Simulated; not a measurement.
# B2Mo2PrCPbI2, PBE: a self-consistent calculation at fixed positions

Program: an electronic-structure code (development build), plane waves with its own PAW datasets. The cell is a stack of two films. It was generated, and needn't be a real material.

## Input

Lengths are in Å, energies in eV and positions fractional. Keys for the starting density, mixing and convergence are left out.

```yaml
crystal:
  lattice:
    - [4.050112, 0.076718, 0.035865]
    - [0.118644, 6.395749, -0.001029]
    - [0.069272, -0.001285, 8.064248]
  atoms:
    - { symbol: B, position: [0.574145, 0.941969, 0.146207] }
    - { symbol: B, position: [0.576145, 0.68077, 0.292372] }
    - { symbol: Mo, position: [0.077165, 0.119299, 0.042477] }
    - { symbol: Mo, position: [0.58682, 0.304918, 0.22234] }
    - { symbol: Pr, position: [0.090063, 0.615225, 0.04838] }
    - { symbol: C, position: [0.093888, 0.31472, 0.2181] }
    - { symbol: Pb, position: [0.535766, 0.800665, 0.856809] }
    - { symbol: I, position: [0.539404, 0.011778, 0.498175] }
    - { symbol: I, position: [0.026215, 0.600712, 0.682588] }
kpoints:
  mp_grid: { grid: [5, 3, 3], shift: [0.5, 0.0, 0.5] }
magnetization:
  spin_polarized: false
scf:
  occupations: { method: fermi_dirac }
  lower_state_search: "off"
hamiltonian:
  pseudopotentials: { kind: paw }
  xc: pbe
basis:
  ecutwfc: 420
```

## Result

- Free energy: -44333.1395 eV per cell, -4925.9044 eV per atom (its zero depends on the PAW datasets)
- Energy extrapolated to zero smearing: -44332.9111 eV per cell
- Valence electrons: 99
- k-points at the start of the run: 23
- Spin: not polarised

Electrons near each atom are the smooth valence density's integral over a sphere (radii in Å: B 1.15, Mo 1.40, Pr 1.40, C 1.06, Pb 1.40, I 1.40). The spheres may overlap, only waves up to 11 Å⁻¹ are summed, and the values aren't ionic charges.

| Atom | Electrons |
|---|---|
| B 1 | 2.60 |
| B 2 | 2.31 |
| Mo 3 | 12.84 |
| Mo 4 | 12.91 |
| Pr 5 | 10.73 |
| C 6 | 4.11 |
| Pb 7 | 12.35 |
| I 8 | 15.04 |
| I 9 | 15.21 |

Long-wave Fourier components of the smooth valence density, as its integral over the cell times exp(-iG·r), in electrons:

| h k l | d, Å | Re | Im |
|---|---|---|---|
| 0 0 1 | 8.063 | 12.8 | -3.87 |
| 0 1 0 | 6.392 | 3.29 | 6.22 |
| 0 1 -1 | 5.011 | 21.0 | 3.75 |
| 0 1 1 | 5.007 | -31.6 | -3.22 |
| 1 0 0 | 4.048 | -3.06 | -0.53 |
| 0 0 2 | 4.032 | 2.95 | -14.9 |
| 1 0 1 | 3.643 | 15.5 | 0.18 |
| 1 0 -1 | 3.592 | 10.5 | -15.5 |
| 1 1 0 | 3.479 | -19.1 | 5.18 |
| 0 1 -2 | 3.411 | 29.3 | -8.47 |
| 0 1 2 | 3.409 | 14.4 | 8.74 |
| 1 -1 0 | 3.363 | -20.7 | 2.63 |
| 1 1 1 | 3.212 | 11.9 | -24.6 |
| 0 2 0 | 3.196 | 0.95 | -14.2 |

This state isn't known to be the ground state.
